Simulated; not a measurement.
# C4H6, PBE: a self-consistent calculation at fixed positions

Program: an electronic-structure code (development build), plane waves with its own PAW datasets. The cell is strained, with displaced atoms. It was generated, and needn't be a real material.

## Input

Lengths are in Å, energies in eV and positions fractional. Keys for the starting density, mixing and convergence are left out.

```yaml
crystal:
  lattice:
    - [3.454694, 3.140753, 0.047208]
    - [3.510955, -3.203146, 0.048294]
    - [0.707391, -0.006141, -3.957173]
  atoms:
    - { symbol: C, position: [0.107142, 0.068633, 0.87871] }
    - { symbol: C, position: [0.903511, 0.894218, 0.097318] }
    - { symbol: C, position: [0.265212, 0.294176, 0.692057] }
    - { symbol: C, position: [0.727625, 0.732578, 0.261754] }
    - { symbol: H, position: [0.273783, 0.264607, 0.429581] }
    - { symbol: H, position: [0.726047, 0.742197, 0.544274] }
    - { symbol: H, position: [0.480758, 0.183361, 0.794542] }
    - { symbol: H, position: [0.782974, 0.476663, 0.221916] }
    - { symbol: H, position: [0.522643, 0.758295, 0.231674] }
    - { symbol: H, position: [0.238895, 0.457175, 0.800648] }
kpoints:
  mp_grid: { grid: [4, 4, 5], shift: [0.0, 0.5, 0.0] }
magnetization:
  spin_polarized: false
scf:
  occupations: { method: fermi_dirac }
  lower_state_search: "off"
hamiltonian:
  pseudopotentials: { kind: paw }
  xc: pbe
basis:
  ecutwfc: 420
```

## Result

- Free energy: -1093.8124 eV per cell, -109.3812 eV per atom (its zero depends on the PAW datasets)
- Energy extrapolated to zero smearing: -1093.8124 eV per cell
- Valence electrons: 22
- k-points at the start of the run: 40
- Spin: not polarised

Electrons near each atom are the smooth valence density's integral over a sphere (radii in Å: C 1.06, H 0.66). The spheres may overlap, only waves up to 11 Å⁻¹ are summed, and the values aren't ionic charges.

| Atom | Electrons |
|---|---|
| C 1 | 4.09 |
| C 2 | 4.45 |
| C 3 | 4.82 |
| C 4 | 5.04 |
| H 5 | 0.87 |
| H 6 | 0.80 |
| H 7 | 0.76 |
| H 8 | 0.70 |
| H 9 | 1.03 |
| H 10 | 1.10 |

Long-wave Fourier components of the smooth valence density, as its integral over the cell times exp(-iG·r), in electrons:

| h k l | d, Å | Re | Im |
|---|---|---|---|
| 0 1 0 | 4.703 | 2.87 | 0.50 |
| 1 0 0 | 4.621 | 2.76 | -0.15 |
| 0 0 1 | 3.966 | 2.42 | 0.00 |
| 1 1 0 | 3.437 | -5.09 | 0.40 |
| 0 1 1 | 3.213 | 10.7 | 1.29 |
| 1 0 1 | 3.187 | 10.8 | 0.88 |
| 1 -1 0 | 3.172 | 10.9 | -0.08 |
| 0 1 -1 | 2.878 | -3.55 | 0.64 |
| 1 0 -1 | 2.859 | -4.11 | 0.31 |
| 1 1 1 | 2.835 | 2.02 | 0.47 |
| 1 -1 -1 | 2.477 | 0.85 | -0.48 |
| 1 -1 1 | 2.477 | 0.86 | -0.51 |
| 1 1 -1 | 2.411 | 3.83 | -0.13 |
| 0 2 0 | 2.351 | -2.68 | 1.10 |

This state isn't known to be the ground state.
